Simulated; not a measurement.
# SrF6Cr, r2SCAN +U: a self-consistent calculation at fixed positions

Program: an electronic-structure code (development build), plane waves with its own PAW datasets. The cell matches entry 1525279 of the Crystallography Open Database, at 1.049 times its volume per atom.

## Input

Lengths are in Å, energies in eV and positions fractional. Keys for the starting density, mixing and convergence are left out.

```yaml
crystal:
  lattice:
    - [3.61178072, 2.08526101, 2.32453577]
    - [-3.61178072, 2.08526101, 2.32453577]
    - [0.0, -4.17052203, 2.32453577]
  atoms:
    - { symbol: Sr, position: [0.5, 0.5, 0.5] }
    - { symbol: F, position: [0.263, 0.888, 0.263] }
    - { symbol: F, position: [0.263, 0.263, 0.888] }
    - { symbol: F, position: [0.888, 0.263, 0.263] }
    - { symbol: F, position: [0.737, 0.112, 0.737] }
    - { symbol: F, position: [0.112, 0.737, 0.737] }
    - { symbol: F, position: [0.737, 0.737, 0.112] }
    - { symbol: Cr, position: [0.0, 0.0, 0.0] }
kpoints:
  mp_grid: { grid: [4, 4, 4], shift: [0.0, 0.0, 0.0] }
magnetization:
  spin_polarized: true
scf:
  occupations: { method: cold, width: 0.0138 }
hamiltonian:
  pseudopotentials: { kind: paw }
  xc: r2scan
  hubbard:
    projectors: all-electron-ortho-atomic
    sites: [{ species: Cr, l: d, u_eff: 2.7 }]
basis:
  ecutwfc: 500
```

## Result

- Free energy: -11803.2464 eV per cell, -1475.4058 eV per atom (its zero depends on the PAW datasets)
- Energy extrapolated to zero smearing: -11803.2464 eV per cell
- Valence electrons: 66
- k-points at the start of the run: 36 (the crystal's symmetry wasn't imposed)
- Spin: collinear
- Total spin moment of the cell: about 2.0 μB

Electrons near each atom are the smooth valence density's integral over a sphere (radii in Å: Sr 1.40, F 0.96, Cr 1.40). The spheres may overlap, only waves up to 11 Å⁻¹ are summed, and the values aren't ionic charges. The spin moments are the program's own, from other spheres that don't overlap.

| Atom | Electrons | Spin moment, μB |
|---|---|---|
| Sr 1 | 7.89 | 0.00 |
| F 2 | 6.75 | -0.01 |
| F 3 | 6.75 | -0.01 |
| F 4 | 6.76 | 0.01 |
| F 5 | 6.75 | -0.01 |
| F 6 | 6.76 | 0.01 |
| F 7 | 6.75 | -0.01 |
| Cr 8 | 15.02 | 1.68 |

Eigenvalues of the Hubbard occupation matrices (spin up; spin down):

- Cr 8 3d: 0.28 0.33 0.35 0.96 0.97; 0.13 0.14 0.17 0.28 0.28

Long-wave Fourier components of the smooth valence density, as its integral over the cell times exp(-iG·r), in electrons:

| h k l | d, Å | Re | Im |
|---|---|---|---|
| 0 1 0 | 4.657 | 12.1 | 0.00 |
| 1 0 0 | 4.657 | 12.2 | 0.00 |
| 0 0 1 | 4.657 | 12.1 | 0.00 |
| 1 -1 0 | 3.612 | 10.6 | 0.00 |
| 0 1 -1 | 3.612 | 10.6 | 0.00 |
| 1 0 -1 | 3.612 | 10.6 | 0.00 |
| 0 1 1 | 3.046 | 15.7 | 0.00 |
| 1 0 1 | 3.046 | 15.8 | 0.00 |
| 1 1 0 | 3.046 | 15.8 | 0.00 |
| 1 -1 1 | 2.854 | 13.8 | 0.00 |
| 1 -1 -1 | 2.854 | 13.7 | 0.00 |
| 1 1 -1 | 2.854 | 13.8 | 0.00 |
| 0 2 0 | 2.328 | -6.03 | 0.00 |
| 2 0 0 | 2.328 | -5.94 | 0.00 |

This state isn't known to be the ground state.
